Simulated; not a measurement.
# Ge2Au2Y2, a composed functional: a self-consistent calculation at fixed positions

Program: an electronic-structure code (development build), plane waves with its own PAW datasets. The cell is strained, with displaced atoms. It was generated, and needn't be a real material.

## Input

Lengths are in Å, energies in eV and positions fractional. Keys for the starting density, mixing and convergence are left out.

```yaml
crystal:
  lattice:
    - [2.218087, 3.823687, -0.007111]
    - [-2.206576, 3.81704, 0.001133]
    - [-0.013662, -0.00572, 7.263442]
  atoms:
    - { symbol: Ge, position: [0.316234, 0.369114, 0.821113] }
    - { symbol: Ge, position: [0.678537, 0.650556, 0.315283] }
    - { symbol: Au, position: [0.297248, 0.337417, 0.239486] }
    - { symbol: Au, position: [0.665842, 0.704482, 0.748854] }
    - { symbol: "Y", position: [0.998771, 0.937955, 0.063698] }
    - { symbol: "Y", position: [0.981191, 0.9676, 0.541703] }
kpoints:
  mp_grid: { grid: [3, 3, 2], shift: [0, 0, 0] }
magnetization:
  spin_polarized: false
scf:
  occupations: { method: fermi_dirac, width: 0.1174 }
hamiltonian:
  pseudopotentials: { kind: paw }
  xc:
    exchange: hjs_pbesol
    correlation: pbesol
    exx: { coeff: 0.328, omega: 0.222 }
basis:
  ecutwfc: 420
```

## Result

The hybrid ran on the mesh above. Its free energy and density were then corrected to a 5×5×3 mesh, by adding the change that a PBEsol run showed between the two meshes.

- Free energy: -42298.4386 eV per cell, -7049.7398 eV per atom (its zero depends on the PAW datasets)
- Valence electrons: 88
- k-points at the start of the run: 10
- Spin: not polarised

Electrons near each atom are the smooth valence density's integral over a sphere (radii in Å: Ge 1.40, Au 1.40, Y 1.40). The spheres may overlap, only waves up to 11 Å⁻¹ are summed, and the values aren't ionic charges.

| Atom | Electrons |
|---|---|
| Ge 1 | 13.11 |
| Ge 2 | 13.18 |
| Au 3 | 18.17 |
| Au 4 | 18.12 |
| Y 5 | 8.95 |
| Y 6 | 8.87 |

Long-wave Fourier components of the smooth valence density, as the integral over the cell of the density times exp(-iG·r), in electrons:

| h k l | d, Å | Re | Im |
|---|---|---|---|
| 0 0 1 | 7.263 | 1.05 | -1.37 |
| 1 0 0 | 3.834 | -7.14 | -0.60 |
| 0 1 0 | 3.824 | -12.5 | 6.30 |
| 1 1 0 | 3.820 | -16.1 | 5.44 |
| 0 0 2 | 3.632 | -31.0 | 6.40 |
| 1 0 -1 | 3.396 | 6.21 | -6.21 |
| 0 1 1 | 3.387 | -9.96 | -4.87 |
| 1 0 1 | 3.385 | -7.02 | -12.6 |
| 1 1 -1 | 3.383 | -3.21 | 8.97 |
| 0 1 -1 | 3.380 | 6.68 | -8.21 |
| 1 1 1 | 3.379 | 1.89 | 8.63 |
| 1 0 -2 | 2.642 | 20.4 | 11.6 |
| 0 1 2 | 2.637 | 22.5 | -13.0 |
| 1 1 -2 | 2.634 | 23.2 | 12.3 |

This state isn't known to be the ground state.
